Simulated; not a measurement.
# Os2Y, a composed functional +U: a self-consistent calculation at fixed positions

Program: an electronic-structure code (development build), plane waves with its own PAW datasets. The cell is a known structure type with other elements put in, at an estimated volume. It was generated, and needn't be a real material.

## Input

Lengths are in Å, energies in eV and positions fractional. Keys for the starting density, mixing and convergence are left out.

```yaml
crystal:
  lattice:
    - [4.005918, 0.0, 0.0]
    - [-2.002959, 3.469231, 0.0]
    - [0.0, 0.0, 3.848748]
  atoms:
    - { symbol: Os, position: [0.3333, 0.6667, 0.5] }
    - { symbol: Os, position: [0.6666, 0.3333, 0.5] }
    - { symbol: "Y", position: [0.0, 0.0, 0.0] }
kpoints:
  mp_grid: { grid: [5, 5, 5], shift: [0.0, 0.0, 0.5] }
magnetization:
  spin_polarized: false
scf:
  occupations: { method: fermi_dirac, width: 0.0118 }
  lower_state_search: "off"
hamiltonian:
  pseudopotentials: { kind: paw }
  xc: { exchange: { b88: 0.38, slater: 0.62 }, correlation: pbesol }
  hubbard:
    projectors: all-electron-ortho-atomic
    sites: [{ species: Os, l: d, u_eff: 0.71 }]
basis:
  ecutwfc: 420
```

## Result

- Free energy: -26156.8493 eV per cell, -8718.9498 eV per atom (its zero depends on the PAW datasets)
- Energy extrapolated to zero smearing: -26156.8481 eV per cell
- Valence electrons: 43
- k-points at the start of the run: 27
- Spin: not polarised

Electrons near each atom are the smooth valence density's integral over a sphere (radii in Å: Os 1.40, Y 1.40). The spheres may overlap, only waves up to 11 Å⁻¹ are summed, and the values aren't ionic charges.

| Atom | Electrons |
|---|---|
| Os 1 | 15.59 |
| Os 2 | 15.59 |
| Y 3 | 9.11 |

Eigenvalues of the Hubbard occupation matrices (for one spin):

- Os 1 5d: 0.67 0.67 0.69 0.69 0.77
- Os 2 5d: 0.67 0.67 0.69 0.69 0.77

Long-wave Fourier components of the smooth valence density, as its integral over the cell times exp(-iG·r), in electrons:

| h k l | d, Å | Re | Im |
|---|---|---|---|
| 0 0 1 | 3.849 | -15.7 | 0.00 |
| 0 1 0 | 3.469 | -4.22 | 0.00 |
| 1 0 0 | 3.469 | -4.22 | 0.00 |
| 1 -1 0 | 3.469 | -4.22 | 0.00 |
| 0 1 1 | 2.577 | 11.9 | 0.00 |
| 0 1 -1 | 2.577 | 11.9 | 0.00 |
| 1 0 1 | 2.577 | 11.9 | 0.00 |
| 1 0 -1 | 2.577 | 11.9 | 0.00 |
| 1 -1 1 | 2.577 | 11.9 | 0.00 |
| 1 -1 -1 | 2.577 | 11.9 | 0.00 |
| 1 1 0 | 2.003 | 13.0 | 0.00 |
| 1 -2 0 | 2.003 | 13.0 | 0.00 |
| 2 -1 0 | 2.003 | 13.1 | 0.01 |
| 0 0 2 | 1.924 | 12.0 | 0.00 |

This state isn't known to be the ground state.
